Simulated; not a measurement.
# Lu2Cd2, PBE: a self-consistent calculation at fixed positions

Program: an electronic-structure code (development build), plane waves with its own PAW datasets. The cell is disordered. It was generated, and needn't be a real material.

## Input

Lengths are in Å, energies in eV and positions fractional. Keys for the starting density, mixing and convergence are left out.

```yaml
crystal:
  lattice:
    - [5.339726, -0.444756, 0.44416]
    - [0.476357, 4.540224, -0.435152]
    - [0.56568, -0.605551, 4.748636]
  atoms:
    - { symbol: Lu, position: [0.751924, 0.571038, 0.127911] }
    - { symbol: Lu, position: [0.596037, 0.010521, 0.725542] }
    - { symbol: Cd, position: [0.241487, 0.510122, 0.686952] }
    - { symbol: Cd, position: [0.127672, 0.113711, 0.216978] }
kpoints:
  mp_grid: { grid: [4, 4, 4], shift: [0.5, 0.5, 0.5] }
magnetization:
  spin_polarized: false
scf:
  occupations: { method: fermi_dirac }
  lower_state_search: "off"
hamiltonian:
  pseudopotentials: { kind: paw }
  xc: pbe
basis:
  ecutwfc: 420
```

## Result

- Free energy: -45972.7660 eV per cell, -11493.1915 eV per atom (its zero depends on the PAW datasets)
- Energy extrapolated to zero smearing: -45972.7141 eV per cell
- Valence electrons: 90
- k-points at the start of the run: 32
- Spin: not polarised

Electrons near each atom are the smooth valence density's integral over a sphere (radii in Å: Lu 1.40, Cd 1.40). The spheres may overlap, only waves up to 11 Å⁻¹ are summed, and the values aren't ionic charges.

| Atom | Electrons |
|---|---|
| Lu 1 | 22.83 |
| Lu 2 | 22.85 |
| Cd 3 | 18.79 |
| Cd 4 | 18.75 |

Long-wave Fourier components of the smooth valence density, as its integral over the cell times exp(-iG·r), in electrons:

| h k l | d, Å | Re | Im |
|---|---|---|---|
| 1 0 0 | 5.250 | -4.52 | 4.02 |
| 0 0 1 | 4.606 | 8.20 | 4.62 |
| 0 1 0 | 4.480 | -2.03 | -2.26 |
| 1 0 1 | 3.905 | 11.0 | -10.4 |
| 0 1 -1 | 3.620 | -3.10 | -2.43 |
| 1 1 0 | 3.511 | -21.8 | -5.11 |
| 1 -1 0 | 3.313 | 4.67 | 5.83 |
| 1 -1 1 | 3.166 | -23.4 | -53.4 |
| 1 0 -1 | 3.143 | -1.75 | 37.1 |
| 0 1 1 | 2.916 | -8.84 | 8.53 |
| 1 1 -1 | 2.824 | 42.1 | -11.3 |
| 1 1 1 | 2.762 | -47.3 | -27.0 |
| 2 0 0 | 2.625 | -22.6 | -27.8 |
| 2 0 1 | 2.527 | -2.92 | 6.71 |

This state isn't known to be the ground state.
